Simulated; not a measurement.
# Rh4Ca2B4, r2SCAN: a self-consistent calculation at fixed positions

Program: an electronic-structure code (development build), plane waves with its own PAW datasets. The cell is a known structure type with other elements put in, at an estimated volume. It was generated, and needn't be a real material.

## Input

Lengths are in Å, energies in eV and positions fractional. Keys for the starting density, mixing and convergence are left out.

```yaml
crystal:
  lattice:
    - [0.0, 4.594312, 2.927475]
    - [0.0, -4.594312, 2.927475]
    - [5.216566, 0.0, -2.927475]
  atoms:
    - { symbol: Rh, position: [0.3699, 0.3699, 0.7398] }
    - { symbol: Rh, position: [0.6301, 0.6301, 0.2602] }
    - { symbol: Rh, position: [0.3801, 0.8801, 0.7602] }
    - { symbol: Rh, position: [0.1199, 0.6199, 0.2398] }
    - { symbol: Ca, position: [0.0, 0.0, 0.0] }
    - { symbol: Ca, position: [0.75, 0.25, 0.5] }
    - { symbol: B, position: [0.328, 0.672, 0.0] }
    - { symbol: B, position: [0.672, 0.328, 0.0] }
    - { symbol: B, position: [0.422, 0.578, 0.5] }
    - { symbol: B, position: [0.078, 0.922, 0.5] }
kpoints:
  mp_grid: { grid: [4, 4, 4], shift: [0.0, 0.0, 0.5] }
magnetization:
  spin_polarized: true
  magnetic_field: -258.71
scf:
  occupations: { method: fermi_dirac }
hamiltonian:
  pseudopotentials: { kind: paw }
  xc: r2scan
basis:
  ecutwfc: 500
```

## Result

- Free energy: -29937.5823 eV per cell, -2993.7582 eV per atom (its zero depends on the PAW datasets)
- Energy extrapolated to zero smearing: -29937.5598 eV per cell
- Valence electrons: 100
- k-points at the start of the run: 15
- Spin: collinear, with every site's spin moment under 0.01 μB

Electrons near each atom are the smooth valence density's integral over a sphere (radii in Å: Rh 1.40, Ca 1.40, B 1.15). The spheres may overlap, only waves up to 11 Å⁻¹ are summed, and the values aren't ionic charges.

| Atom | Electrons |
|---|---|
| Rh 1 | 16.88 |
| Rh 2 | 16.88 |
| Rh 3 | 16.88 |
| Rh 4 | 16.88 |
| Ca 5 | 8.46 |
| Ca 6 | 8.46 |
| B 7 | 3.15 |
| B 8 | 3.15 |
| B 9 | 3.15 |
| B 10 | 3.15 |

Long-wave Fourier components of the smooth valence density, as its integral over the cell times exp(-iG·r), in electrons:

| h k l | d, Å | Re | Im |
|---|---|---|---|
| 0 1 0 | 4.463 | -13.3 | 13.3 |
| 0 1 -1 | 4.463 | -13.3 | -13.3 |
| 1 0 0 | 4.463 | -13.3 | -13.3 |
| 1 0 -1 | 4.463 | -13.3 | 13.3 |
| 1 -1 1 | 3.448 | 5.55 | 0.00 |
| 1 -1 -1 | 3.448 | 5.55 | 0.00 |
| 0 1 1 | 2.843 | 20.0 | 20.0 |
| 0 1 -2 | 2.843 | 20.0 | -20.0 |
| 1 0 1 | 2.843 | 20.0 | -20.0 |
| 1 0 -2 | 2.843 | 20.0 | 20.0 |
| 1 -2 0 | 2.627 | -5.87 | 5.87 |
| 1 -2 1 | 2.627 | -5.87 | -5.87 |
| 2 -1 0 | 2.627 | -5.87 | 5.87 |
| 2 -1 -1 | 2.627 | -5.87 | -5.87 |

This state isn't known to be the ground state.
